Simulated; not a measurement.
# As2P2, r2SCAN: a self-consistent calculation at fixed positions

Program: an electronic-structure code (development build), plane waves with its own PAW datasets. The cell is a known structure type with other elements put in, then strained and with its atoms displaced. It was generated, and needn't be a real material.

## Input

Lengths are in Å, energies in eV and positions fractional. Keys for the starting density, mixing and convergence are left out.

```yaml
crystal:
  lattice:
    - [1.92587, 3.241375, 0.053849]
    - [-1.874403, 3.21166, 0.008822]
    - [0.064325, 0.05169, 5.425515]
  atoms:
    - { symbol: As, position: [0.019655, 0.993186, 0.030344] }
    - { symbol: As, position: [0.969049, 0.965192, 0.48592] }
    - { symbol: P, position: [0.32945, 0.311937, 0.245988] }
    - { symbol: P, position: [0.666447, 0.668299, 0.749756] }
kpoints:
  mp_grid: { grid: [6, 6, 4], shift: [0.0, 0.0, 0.0] }
magnetization:
  spin_polarized: false
scf:
  occupations: { method: methfessel_paxton, width: 0.0132 }
  lower_state_search: "off"
hamiltonian:
  pseudopotentials: { kind: paw }
  xc: r2scan
basis:
  ecutwfc: 500
```

## Result

- Free energy: -11244.4867 eV per cell, -2811.1217 eV per atom (its zero depends on the PAW datasets)
- Energy extrapolated to zero smearing: -11244.4867 eV per cell
- Valence electrons: 40
- k-points at the start of the run: 76
- Spin: not polarised

Electrons near each atom are the smooth valence density's integral over a sphere (radii in Å: As 1.40, P 1.39). The spheres may overlap, only waves up to 11 Å⁻¹ are summed, and the values aren't ionic charges.

| Atom | Electrons |
|---|---|
| As 1 | 14.29 |
| As 2 | 14.28 |
| P 3 | 4.76 |
| P 4 | 4.50 |

Long-wave Fourier components of the smooth valence density, as its integral over the cell times exp(-iG·r), in electrons:

| h k l | d, Å | Re | Im |
|---|---|---|---|
| 0 0 1 | 5.424 | -0.10 | -3.59 |
| 1 0 0 | 3.296 | 18.8 | 0.70 |
| 0 1 0 | 3.252 | 19.0 | 2.59 |
| 1 1 0 | 3.226 | 17.7 | 3.19 |
| 1 0 1 | 2.855 | -2.85 | -5.75 |
| 0 1 -1 | 2.802 | 2.49 | 1.11 |
| 1 1 1 | 2.796 | 3.26 | -6.93 |
| 1 0 -1 | 2.780 | 2.57 | -0.35 |
| 0 1 1 | 2.776 | -2.30 | -4.47 |
| 1 1 -1 | 2.750 | -1.93 | -2.09 |
| 0 0 2 | 2.712 | 15.2 | -1.90 |
| 1 0 2 | 2.126 | 14.1 | -0.86 |
| 1 1 2 | 2.095 | 13.4 | 0.84 |
| 0 1 -2 | 2.094 | 14.7 | 3.41 |

This state isn't known to be the ground state.
